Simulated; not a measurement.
# ZnPt5, r2SCAN: a self-consistent calculation at fixed positions

Program: an electronic-structure code (development build), plane waves with its own PAW datasets. The cell is a known structure type with other elements put in, then strained and with its atoms displaced. It was generated, and needn't be a real material.

## Input

Lengths are in Å, energies in eV and positions fractional. Keys for the starting density, mixing and convergence are left out.

```yaml
crystal:
  lattice:
    - [2.556982, 4.4458, -0.012537]
    - [-2.572442, 4.454725, -0.008423]
    - [-0.003374, -0.009922, 4.226495]
  atoms:
    - { symbol: Zn, position: [0.016816, 0.978314, 0.024929] }
    - { symbol: Pt, position: [0.526359, 0.49985, 0.517668] }
    - { symbol: Pt, position: [0.495415, 0.009245, 0.494696] }
    - { symbol: Pt, position: [0.985704, 0.500315, 0.496542] }
    - { symbol: Pt, position: [0.344475, 0.296126, 0.991836] }
    - { symbol: Pt, position: [0.676213, 0.640067, 0.986667] }
kpoints:
  mp_grid: { grid: [4, 4, 4], shift: [0.5, 0.0, 0.0] }
magnetization:
  spin_polarized: false
scf:
  occupations: { method: fermi_dirac, width: 0.1159 }
  lower_state_search: "off"
hamiltonian:
  pseudopotentials: { kind: paw }
  xc: r2scan
basis:
  ecutwfc: 500
```

## Result

- Free energy: -66007.5394 eV per cell, -11001.2566 eV per atom (its zero depends on the PAW datasets)
- Energy extrapolated to zero smearing: -66007.4443 eV per cell
- Valence electrons: 102
- k-points at the start of the run: 32
- Spin: not polarised

Electrons near each atom are the smooth valence density's integral over a sphere (radii in Å: Zn 1.40, Pt 1.40). The spheres may overlap, only waves up to 11 Å⁻¹ are summed, and the values aren't ionic charges.

| Atom | Electrons |
|---|---|
| Zn 1 | 10.82 |
| Pt 2 | 17.56 |
| Pt 3 | 17.50 |
| Pt 4 | 17.53 |
| Pt 5 | 17.29 |
| Pt 6 | 17.42 |

Long-wave Fourier components of the smooth valence density, as its integral over the cell times exp(-iG·r), in electrons:

| h k l | d, Å | Re | Im |
|---|---|---|---|
| 0 1 0 | 4.451 | -17.3 | -2.11 |
| 1 1 0 | 4.450 | -19.0 | -4.84 |
| 1 0 0 | 4.438 | -18.3 | 3.06 |
| 0 0 1 | 4.226 | -4.07 | 1.11 |
| 1 1 -1 | 3.072 | 7.43 | 1.42 |
| 0 1 -1 | 3.066 | 9.10 | 3.08 |
| 1 0 -1 | 3.066 | 8.76 | 0.45 |
| 0 1 1 | 3.063 | 9.06 | -3.76 |
| 1 1 1 | 3.057 | 8.70 | 0.93 |
| 1 0 1 | 3.055 | 7.36 | -5.81 |
| 1 2 0 | 2.572 | 15.7 | 10.5 |
| 1 -1 0 | 2.565 | 15.7 | -9.85 |
| 2 1 0 | 2.564 | 17.2 | 2.09 |
| 0 2 0 | 2.225 | 21.6 | -2.38 |

This state isn't known to be the ground state.
